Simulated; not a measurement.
# Au2Ho2, PBE: a self-consistent calculation at fixed positions

Program: an electronic-structure code (development build), plane waves with its own PAW datasets. The cell matches entry 1510177 of the Crystallography Open Database, at 1.009 times its volume per atom.

## Input

Lengths are in Å, energies in eV and positions fractional. Keys for the starting density, mixing and convergence are left out.

```yaml
crystal:
  lattice:
    - [3.55119458, 3.55119458, 0.0]
    - [0.0, 3.55119458, 3.55119458]
    - [3.55119458, 0.0, 3.55119458]
  atoms:
    - { symbol: Au, position: [0.0, 0.0, 0.0] }
    - { symbol: Au, position: [0.5, 0.5, 0.5] }
    - { symbol: Ho, position: [0.25, 0.25, 0.25], spin: 4.0 }
    - { symbol: Ho, position: [0.75, 0.75, 0.75], spin: -4.0 }
kpoints:
  mp_grid: { grid: [5, 5, 5], shift: [0.0, 0.0, 0.0] }
magnetization:
  spin_polarized: true
scf:
  occupations: { method: fermi_dirac }
hamiltonian:
  pseudopotentials: { kind: paw }
  xc: pbe
basis:
  ecutwfc: 420
```

## Result

- Free energy: -48940.7524 eV per cell, -12235.1881 eV per atom (its zero depends on the PAW datasets)
- Energy extrapolated to zero smearing: -48940.6208 eV per cell
- Valence electrons: 80
- k-points at the start of the run: 63 (the crystal's symmetry wasn't imposed)
- Spin: collinear
- Total spin moment of the cell: about 0.0 μB

Electrons near each atom are the smooth valence density's integral over a sphere (radii in Å: Au 1.40, Ho 1.40). The spheres may overlap, only waves up to 11 Å⁻¹ are summed, and the values aren't ionic charges. The spin moments are the program's own, from other spheres that don't overlap.

| Atom | Electrons | Spin moment, μB |
|---|---|---|
| Au 1 | 17.93 | 0.00 |
| Au 2 | 17.93 | 0.00 |
| Ho 3 | 18.93 | 3.52 |
| Ho 4 | 18.93 | -3.52 |

Long-wave Fourier components of the smooth valence density, as its integral over the cell times exp(-iG·r), in electrons:

| h k l | d, Å | Re | Im |
|---|---|---|---|
| 1 1 0 | 3.551 | -3.23 | 0.00 |
| 0 1 1 | 3.551 | -3.23 | 0.00 |
| 1 0 1 | 3.551 | -3.23 | 0.00 |
| 0 1 -1 | 2.511 | 43.0 | 0.00 |
| 1 0 -1 | 2.511 | 43.0 | 0.00 |
| 1 2 1 | 2.511 | 43.0 | 0.00 |
| 1 -1 0 | 2.511 | 43.0 | 0.00 |
| 2 1 1 | 2.511 | 43.0 | 0.00 |
| 1 1 2 | 2.511 | 43.0 | 0.00 |
| 0 2 0 | 2.050 | -4.93 | 0.00 |
| 2 0 0 | 2.050 | -4.93 | 0.00 |
| 0 0 2 | 2.050 | -4.93 | 0.00 |
| 2 2 2 | 2.050 | -4.94 | 0.00 |
| 2 2 0 | 1.776 | 27.2 | 0.00 |

This state isn't known to be the ground state. An open f shell has many self-consistent states, and a run often ends in a higher one.
